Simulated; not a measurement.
# S6Tl6Si2, r2SCAN: a self-consistent calculation at fixed positions

Program: an electronic-structure code (development build), plane waves with its own PAW datasets. The cell is a known structure type with other elements put in, at an estimated volume. It was generated, and needn't be a real material.

## Input

Lengths are in Å, energies in eV and positions fractional. Keys for the starting density, mixing and convergence are left out.

```yaml
crystal:
  lattice:
    - [5.503891, 0.0, 0.0]
    - [0.0, 9.805701, 0.0]
    - [-0.956508, 0.0, 6.695619]
  atoms:
    - { symbol: S, position: [0.6772, 0.25, 0.4384] }
    - { symbol: S, position: [0.3228, 0.75, 0.5616] }
    - { symbol: Tl, position: [0.7298, 0.5553, 0.329] }
    - { symbol: Tl, position: [0.2702, 0.0553, 0.671] }
    - { symbol: Tl, position: [0.2702, 0.4447, 0.671] }
    - { symbol: Tl, position: [0.7298, 0.9447, 0.329] }
    - { symbol: Si, position: [0.396, 0.25, 0.254] }
    - { symbol: Si, position: [0.604, 0.75, 0.746] }
    - { symbol: S, position: [0.2461, 0.0858, 0.1722] }
    - { symbol: S, position: [0.7539, 0.5858, 0.8278] }
    - { symbol: S, position: [0.7539, 0.9142, 0.8278] }
    - { symbol: S, position: [0.2461, 0.4142, 0.1722] }
    - { symbol: Tl, position: [0.8232, 0.25, 0.9746] }
    - { symbol: Tl, position: [0.1768, 0.75, 0.0254] }
kpoints:
  mp_grid: { grid: [4, 2, 3], shift: [0.5, 0.0, 0.0] }
magnetization:
  spin_polarized: false
scf:
  occupations: { method: fermi_dirac, width: 0.0307 }
  lower_state_search: "off"
hamiltonian:
  pseudopotentials: { kind: paw }
  xc: r2scan
basis:
  ecutwfc: 500
```

## Result

- Free energy: -75466.5873 eV per cell, -5390.4705 eV per atom (its zero depends on the PAW datasets)
- Energy extrapolated to zero smearing: -75466.5743 eV per cell
- Valence electrons: 122
- k-points at the start of the run: 12
- Spin: not polarised

Electrons near each atom are the smooth valence density's integral over a sphere (radii in Å: S 1.32, Tl 1.40, Si 1.40). The spheres may overlap, only waves up to 11 Å⁻¹ are summed, and the values aren't ionic charges.

| Atom | Electrons |
|---|---|
| S 1 | 5.63 |
| S 2 | 5.63 |
| Tl 3 | 11.17 |
| Tl 4 | 11.17 |
| Tl 5 | 11.17 |
| Tl 6 | 11.17 |
| Si 7 | 5.28 |
| Si 8 | 5.28 |
| S 9 | 5.64 |
| S 10 | 5.64 |
| S 11 | 5.64 |
| S 12 | 5.64 |
| Tl 13 | 11.19 |
| Tl 14 | 11.19 |

Long-wave Fourier components of the smooth valence density, as its integral over the cell times exp(-iG·r), in electrons:

| h k l | d, Å | Re | Im |
|---|---|---|---|
| 0 0 1 | 6.696 | 0.74 | 0.00 |
| 0 1 1 | 5.529 | -1.70 | 0.00 |
| 0 1 -1 | 5.529 | 1.70 | 0.00 |
| 1 0 0 | 5.449 | -4.00 | 0.00 |
| 0 2 0 | 4.903 | 5.21 | 0.00 |
| 1 1 0 | 4.763 | 0.30 | 0.00 |
| 1 -1 0 | 4.763 | -0.30 | 0.00 |
| 1 0 -1 | 4.553 | -1.35 | 0.00 |
| 1 1 -1 | 4.130 | 7.19 | 0.00 |
| 1 -1 -1 | 4.130 | -7.19 | 0.00 |
| 1 0 1 | 3.961 | 28.2 | 0.00 |
| 0 2 1 | 3.956 | -19.7 | 0.00 |
| 0 2 -1 | 3.956 | -19.7 | 0.00 |
| 1 1 1 | 3.672 | 14.4 | 0.00 |

This state isn't known to be the ground state.
